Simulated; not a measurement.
# Mn2C2S8, a composed functional: a self-consistent calculation at fixed positions

Program: an electronic-structure code (development build), plane waves with its own PAW datasets. The cell is a known structure type with other elements put in, then strained and with its atoms displaced. It was generated, and needn't be a real material.

## Input

Lengths are in Å, energies in eV and positions fractional. Keys for the starting density, mixing and convergence are left out.

```yaml
crystal:
  lattice:
    - [3.469291, 5.276167, 0.036355]
    - [3.489908, -5.289789, -0.037387]
    - [0.001204, -0.056865, -8.079936]
  atoms:
    - { symbol: Mn, position: [0.978814, 0.001176, 0.002071] }
    - { symbol: Mn, position: [0.003905, 0.996458, 0.485484] }
    - { symbol: C, position: [0.333435, 0.627453, 0.745527] }
    - { symbol: C, position: [0.637698, 0.381648, 0.252968] }
    - { symbol: S, position: [0.249035, 0.736793, 0.962934] }
    - { symbol: S, position: [0.728135, 0.252611, 0.4484] }
    - { symbol: S, position: [0.74965, 0.234921, 0.055929] }
    - { symbol: S, position: [0.249692, 0.749247, 0.532087] }
    - { symbol: S, position: [0.720001, 0.762045, 0.750015] }
    - { symbol: S, position: [0.300354, 0.225526, 0.249769] }
    - { symbol: S, position: [0.772768, 0.722359, 0.237129] }
    - { symbol: S, position: [0.222575, 0.273011, 0.747324] }
kpoints:
  mp_grid: { grid: [3, 3, 3], shift: [0.5, 0.0, 0.5] }
magnetization:
  spin_polarized: false
scf:
  occupations: { method: fermi_dirac, width: 0.0328 }
  lower_state_search: "off"
hamiltonian:
  pseudopotentials: { kind: paw }
  xc:
    exchange: { pbe: { weight: 1.0, kappa: 1.273, mu: 0.1138 } }
    correlation: lda
basis:
  ecutwfc: 420
```

## Result

- Free energy: -15447.9239 eV per cell, -1287.3270 eV per atom (its zero depends on the PAW datasets)
- Energy extrapolated to zero smearing: -15447.8853 eV per cell
- Valence electrons: 86
- k-points at the start of the run: 14
- Spin: not polarised

Electrons near each atom are the smooth valence density's integral over a sphere (radii in Å: Mn 1.40, C 1.06, S 1.32). The spheres may overlap, only waves up to 11 Å⁻¹ are summed, and the values aren't ionic charges.

| Atom | Electrons |
|---|---|
| Mn 1 | 13.89 |
| Mn 2 | 13.81 |
| C 3 | 3.38 |
| C 4 | 3.57 |
| S 5 | 5.01 |
| S 6 | 5.10 |
| S 7 | 5.02 |
| S 8 | 5.04 |
| S 9 | 4.98 |
| S 10 | 5.17 |
| S 11 | 5.17 |
| S 12 | 5.07 |

Long-wave Fourier components of the smooth valence density, as its integral over the cell times exp(-iG·r), in electrons:

| h k l | d, Å | Re | Im |
|---|---|---|---|
| 0 0 1 | 8.079 | 0.16 | -2.63 |
| 0 1 0 | 5.822 | 21.3 | 0.36 |
| 1 0 0 | 5.801 | 21.0 | 1.22 |
| 1 -1 0 | 5.283 | 23.7 | 0.32 |
| 0 1 1 | 4.741 | -8.58 | -1.56 |
| 1 0 -1 | 4.729 | -9.00 | 2.46 |
| 0 1 -1 | 4.706 | 9.01 | 1.62 |
| 1 0 1 | 4.696 | 10.2 | 2.43 |
| 1 -1 -1 | 4.450 | 11.4 | 4.19 |
| 1 -1 1 | 4.393 | -10.8 | 2.67 |
| 0 0 2 | 4.040 | 15.8 | 1.17 |
| 1 1 0 | 3.480 | 26.8 | 2.66 |
| 0 1 2 | 3.331 | 25.4 | 2.36 |
| 1 0 -2 | 3.327 | 23.9 | -0.82 |

This state isn't known to be the ground state.
